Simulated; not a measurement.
# BeK2Cl6, a composed functional: a self-consistent calculation at fixed positions

Program: an electronic-structure code (development build), plane waves with its own PAW datasets. The cell is a known structure type with other elements put in, at an estimated volume. It was generated, and needn't be a real material.

## Input

Lengths are in Å, energies in eV and positions fractional. Keys for the starting density, mixing and convergence are left out.

```yaml
crystal:
  lattice:
    - [0.0, 4.94508, 4.94508]
    - [4.94508, 0.0, 4.94508]
    - [4.94508, 4.94508, 0.0]
  atoms:
    - { symbol: Be, position: [0.0, 0.0, 0.0] }
    - { symbol: K, position: [0.25, 0.25, 0.25] }
    - { symbol: K, position: [0.75, 0.75, 0.75] }
    - { symbol: Cl, position: [0.76, 0.24, 0.24] }
    - { symbol: Cl, position: [0.24, 0.76, 0.24] }
    - { symbol: Cl, position: [0.24, 0.76, 0.76] }
    - { symbol: Cl, position: [0.76, 0.24, 0.76] }
    - { symbol: Cl, position: [0.24, 0.24, 0.76] }
    - { symbol: Cl, position: [0.76, 0.76, 0.24] }
kpoints:
  mp_grid: { grid: [3, 3, 3], shift: [0.0, 0.0, 0.0] }
magnetization:
  spin_polarized: false
scf:
  occupations: { method: fermi_dirac }
  lower_state_search: "off"
hamiltonian:
  pseudopotentials: { kind: paw }
  xc: { exchange: { rpw86: 0.34, rpbe: 0.66 }, correlation: pbe }
basis:
  ecutwfc: 420
```

## Result

- Free energy: -9720.7456 eV per cell, -1080.0828 eV per atom (its zero depends on the PAW datasets)
- Energy extrapolated to zero smearing: -9720.5562 eV per cell
- Valence electrons: 62
- k-points at the start of the run: 4
- Spin: not polarised

Electrons near each atom are the smooth valence density's integral over a sphere (radii in Å: Be 1.31, K 1.40, Cl 1.28). The spheres may overlap, only waves up to 11 Å⁻¹ are summed, and the values aren't ionic charges.

| Atom | Electrons |
|---|---|
| Be 1 | 1.50 |
| K 2 | 7.79 |
| K 3 | 7.79 |
| Cl 4 | 6.10 |
| Cl 5 | 6.10 |
| Cl 6 | 6.10 |
| Cl 7 | 6.10 |
| Cl 8 | 6.10 |
| Cl 9 | 6.10 |

Long-wave Fourier components of the smooth valence density, as its integral over the cell times exp(-iG·r), in electrons:

| h k l | d, Å | Re | Im |
|---|---|---|---|
| 0 0 1 | 5.710 | 3.42 | 0.00 |
| 0 1 0 | 5.710 | 3.42 | 0.00 |
| 1 0 0 | 5.710 | 3.42 | 0.00 |
| 1 1 1 | 5.710 | 3.42 | 0.00 |
| 0 1 1 | 4.945 | -1.65 | 0.00 |
| 1 0 1 | 4.945 | -1.65 | 0.00 |
| 1 1 0 | 4.945 | -1.65 | 0.00 |
| 0 1 -1 | 3.497 | 3.64 | 0.00 |
| 1 0 -1 | 3.497 | 3.64 | 0.00 |
| 1 1 2 | 3.497 | 3.64 | 0.00 |
| 1 2 1 | 3.497 | 3.64 | 0.00 |
| 1 -1 0 | 3.497 | 3.64 | 0.00 |
| 2 1 1 | 3.497 | 3.64 | 0.00 |
| 0 1 2 | 2.982 | -0.07 | 0.00 |

This state isn't known to be the ground state.
